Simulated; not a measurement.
# RhO6Ba2Sr, PBE: a self-consistent calculation at fixed positions

Program: an electronic-structure code (development build), plane waves with its own PAW datasets. The cell is a known structure type with other elements put in, then strained and with its atoms displaced. It was generated, and needn't be a real material.

## Input

Lengths are in Å, energies in eV and positions fractional. Keys for the starting density, mixing and convergence are left out.

```yaml
crystal:
  lattice:
    - [5.970347, 0.177177, 0.033641]
    - [3.095927, 5.737959, -0.022357]
    - [3.020275, 1.915748, 5.066306]
  atoms:
    - { symbol: Rh, position: [0.533806, 0.515731, 0.501006] }
    - { symbol: O, position: [0.725899, 0.73729, 0.246152] }
    - { symbol: O, position: [0.266035, 0.735343, 0.714164] }
    - { symbol: O, position: [0.722622, 0.302684, 0.692463] }
    - { symbol: O, position: [0.255337, 0.315282, 0.722846] }
    - { symbol: O, position: [0.252321, 0.74506, 0.269717] }
    - { symbol: O, position: [0.725332, 0.28098, 0.289821] }
    - { symbol: Ba, position: [0.274111, 0.220902, 0.264073] }
    - { symbol: Ba, position: [0.755212, 0.770876, 0.734578] }
    - { symbol: Sr, position: [0.003615, 0.016192, 0.014533] }
kpoints:
  mp_grid: { grid: [4, 4, 4], shift: [0.0, 0.0, 0.0] }
magnetization:
  spin_polarized: false
scf:
  occupations: { method: fermi_dirac }
  lower_state_search: "off"
hamiltonian:
  pseudopotentials: { kind: paw }
  xc: pbe
basis:
  ecutwfc: 420
```

## Result

- Free energy: -25253.1532 eV per cell, -2525.3153 eV per atom (its zero depends on the PAW datasets)
- Energy extrapolated to zero smearing: -25252.9932 eV per cell
- Valence electrons: 83
- k-points at the start of the run: 36
- Spin: not polarised

Electrons near each atom are the smooth valence density's integral over a sphere (radii in Å: Rh 1.40, O 0.95, Ba 1.40, Sr 1.40). The spheres may overlap, only waves up to 11 Å⁻¹ are summed, and the values aren't ionic charges.

| Atom | Electrons |
|---|---|
| Rh 1 | 17.42 |
| O 2 | 5.63 |
| O 3 | 5.57 |
| O 4 | 5.81 |
| O 5 | 5.53 |
| O 6 | 5.57 |
| O 7 | 5.57 |
| Ba 8 | 7.30 |
| Ba 9 | 7.31 |
| Sr 10 | 8.27 |

Long-wave Fourier components of the smooth valence density, as its integral over the cell times exp(-iG·r), in electrons:

| h k l | d, Å | Re | Im |
|---|---|---|---|
| 0 1 0 | 5.321 | -10.9 | 1.61 |
| 1 1 1 | 5.070 | -13.6 | 2.53 |
| 0 0 1 | 5.062 | -13.9 | -1.05 |
| 1 0 0 | 4.874 | -10.4 | 2.39 |
| 0 1 1 | 4.490 | 19.4 | -3.46 |
| 1 1 0 | 4.400 | 19.0 | -4.02 |
| 1 0 1 | 4.300 | 19.5 | -2.73 |
| 1 2 1 | 3.255 | 15.2 | -5.08 |
| 0 1 -1 | 3.177 | 15.6 | 3.32 |
| 1 -1 0 | 3.114 | 13.9 | -2.34 |
| 1 1 2 | 3.098 | 14.4 | -5.47 |
| 1 0 -1 | 3.041 | 13.5 | -2.84 |
| 2 1 1 | 2.983 | 11.9 | -9.00 |
| 0 2 1 | 2.765 | -6.78 | 1.18 |

This state isn't known to be the ground state.
